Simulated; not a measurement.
# Bi2O4HoBr, LDA +U: a self-consistent calculation at fixed positions

Program: an electronic-structure code (development build), plane waves with its own PAW datasets. The cell is strained, with displaced atoms. It was generated, and needn't be a real material.

## Input

Lengths are in Å, energies in eV and positions fractional. Keys for the starting density, mixing and convergence are left out.

```yaml
crystal:
  lattice:
    - [3.81229, 0.029844, 0.020125]
    - [0.029844, 3.817152, -0.007276]
    - [0.047597, -0.017209, 9.015839]
  symmetry: { detect: false, time_reversal: true }
  atoms:
    - { symbol: Bi, position: [0.502135, 0.504248, 0.731039] }
    - { symbol: Bi, position: [0.508507, 0.503622, 0.272592] }
    - { symbol: O, position: [0.48781, 0.004781, 0.84412] }
    - { symbol: O, position: [0.999809, 0.496809, 0.845608] }
    - { symbol: O, position: [0.488193, 0.008616, 0.154568] }
    - { symbol: O, position: [0.005261, 0.514622, 0.155144] }
    - { symbol: Ho, position: [0.002181, 0.000482, 0.0052] }
    - { symbol: Br, position: [0.010868, 0.007202, 0.4926] }
kpoints:
  mp_grid: { grid: [5, 5, 2], shift: [0.5, 0.5, 0.5] }
magnetization:
  spin_polarized: false
scf:
  occupations: { method: fermi_dirac, width: 0.0205 }
hamiltonian:
  pseudopotentials: { kind: paw }
  xc: lda
  hubbard:
    projectors: all-electron-ortho-atomic
    sites: [{ species: Ho, l: f, u_eff: 3.58 }]
basis:
  ecutwfc: 420
```

## Result

- Free energy: -40187.1298 eV per cell, -5023.3912 eV per atom (its zero depends on the PAW datasets)
- Energy extrapolated to zero smearing: -40187.1298 eV per cell
- Valence electrons: 82
- k-points at the start of the run: 25
- Spin: not polarised

Electrons near each atom are the smooth valence density's integral over a sphere (radii in Å: Bi 1.40, O 0.95, Ho 1.40, Br 1.40). The spheres may overlap, only waves up to 11 Å⁻¹ are summed, and the values aren't ionic charges.

| Atom | Electrons |
|---|---|
| Bi 1 | 12.90 |
| Bi 2 | 12.87 |
| O 3 | 5.70 |
| O 4 | 5.70 |
| O 5 | 5.70 |
| O 6 | 5.71 |
| Ho 7 | 19.01 |
| Br 8 | 6.06 |

Eigenvalues of the Hubbard occupation matrices (for one spin):

- Ho 7 4f: 0.04 0.11 1.00 1.00 1.00 1.00 1.00

Long-wave Fourier components of the smooth valence density, as its integral over the cell times exp(-iG·r), in electrons:

| h k l | d, Å | Re | Im |
|---|---|---|---|
| 0 0 1 | 9.015 | 22.9 | -0.88 |
| 0 0 2 | 4.508 | -7.26 | -0.18 |
| 0 1 0 | 3.817 | 0.38 | 0.18 |
| 1 0 0 | 3.812 | 0.40 | -0.78 |
| 1 0 1 | 3.524 | 14.0 | -1.27 |
| 0 1 -1 | 3.520 | 13.4 | 0.68 |
| 0 1 1 | 3.510 | 14.0 | -0.64 |
| 1 0 -1 | 3.498 | 13.5 | 0.19 |
| 0 0 3 | 3.005 | -0.91 | -1.99 |
| 1 0 2 | 2.926 | 30.5 | -1.44 |
| 0 1 -2 | 2.918 | 30.2 | 0.48 |
| 0 1 2 | 2.907 | 30.8 | -1.50 |
| 1 0 -2 | 2.896 | 30.6 | 0.34 |
| 1 1 0 | 2.719 | 12.1 | -1.14 |

This state isn't known to be the ground state.
